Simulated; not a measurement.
# K2S2Rb2, r2SCANh: a self-consistent calculation at fixed positions

Program: an electronic-structure code (development build), plane waves with its own PAW datasets. The cell is a known structure type with other elements put in, at an estimated volume, with no exact symmetry. It was generated, and needn't be a real material.

## Input

Lengths are in Å, energies in eV and positions fractional. Keys for the starting density, mixing and convergence are left out.

```yaml
crystal:
  lattice:
    - [4.83485084, 0.01150937, -0.00189541]
    - [0.01150937, 4.92017476, -0.00163884]
    - [-0.00310831, -0.00268846, 8.22161675]
  atoms:
    - { symbol: K, position: [0.958615, 0.024516, 0.001122] }
    - { symbol: K, position: [0.52268, 0.538789, 0.038799] }
    - { symbol: S, position: [0.00088, 0.443726, 0.195313] }
    - { symbol: S, position: [0.556878, 0.949931, 0.826718] }
    - { symbol: Rb, position: [0.987201, 0.588339, 0.663931] }
    - { symbol: Rb, position: [0.542835, 0.044632, 0.352007] }
kpoints:
  mp_grid: { grid: [2, 2, 1], shift: [0, 0, 0] }
magnetization:
  spin_polarized: false
scf:
  occupations: { method: fermi_dirac }
hamiltonian:
  pseudopotentials: { kind: paw }
  xc: r2scanh
basis:
  ecutwfc: 500
```

## Result

The hybrid ran on the mesh above. Its free energy and density were then corrected to a 4×4×3 mesh, by adding the change that an r2SCAN run showed between the two meshes.

- Free energy: -11457.0914 eV per cell, -1909.5152 eV per atom (its zero depends on the PAW datasets)
- Valence electrons: 48
- k-points at the start of the run: 4
- Spin: not polarised

Electrons near each atom are the smooth valence density's integral over a sphere (radii in Å: K 1.40, S 1.32, Rb 1.40). The spheres may overlap, only waves up to 11 Å⁻¹ are summed, and the values aren't ionic charges.

| Atom | Electrons |
|---|---|
| K 1 | 8.10 |
| K 2 | 8.02 |
| S 3 | 5.38 |
| S 4 | 5.40 |
| Rb 5 | 7.47 |
| Rb 6 | 7.46 |

Long-wave Fourier components of the smooth valence density, as the integral over the cell of the density times exp(-iG·r), in electrons:

| h k l | d, Å | Re | Im |
|---|---|---|---|
| 0 0 1 | 8.222 | 11.8 | -1.87 |
| 0 1 0 | 4.920 | 0.89 | 2.04 |
| 1 0 0 | 4.835 | 0.36 | 6.54 |
| 0 1 -1 | 4.223 | 6.21 | -0.23 |
| 0 1 1 | 4.221 | -6.09 | 0.28 |
| 1 0 -1 | 4.169 | 0.26 | -1.17 |
| 1 0 1 | 4.166 | -0.31 | 5.25 |
| 0 0 2 | 4.111 | 1.88 | -1.84 |
| 1 1 0 | 3.457 | -4.24 | 2.24 |
| 1 -1 0 | 3.440 | -3.81 | 3.17 |
| 1 1 -1 | 3.188 | 13.6 | -2.54 |
| 1 1 1 | 3.185 | 10.7 | -5.73 |
| 1 -1 -1 | 3.174 | 10.9 | 5.51 |
| 1 -1 1 | 3.174 | 14.3 | 4.96 |

This state isn't known to be the ground state.
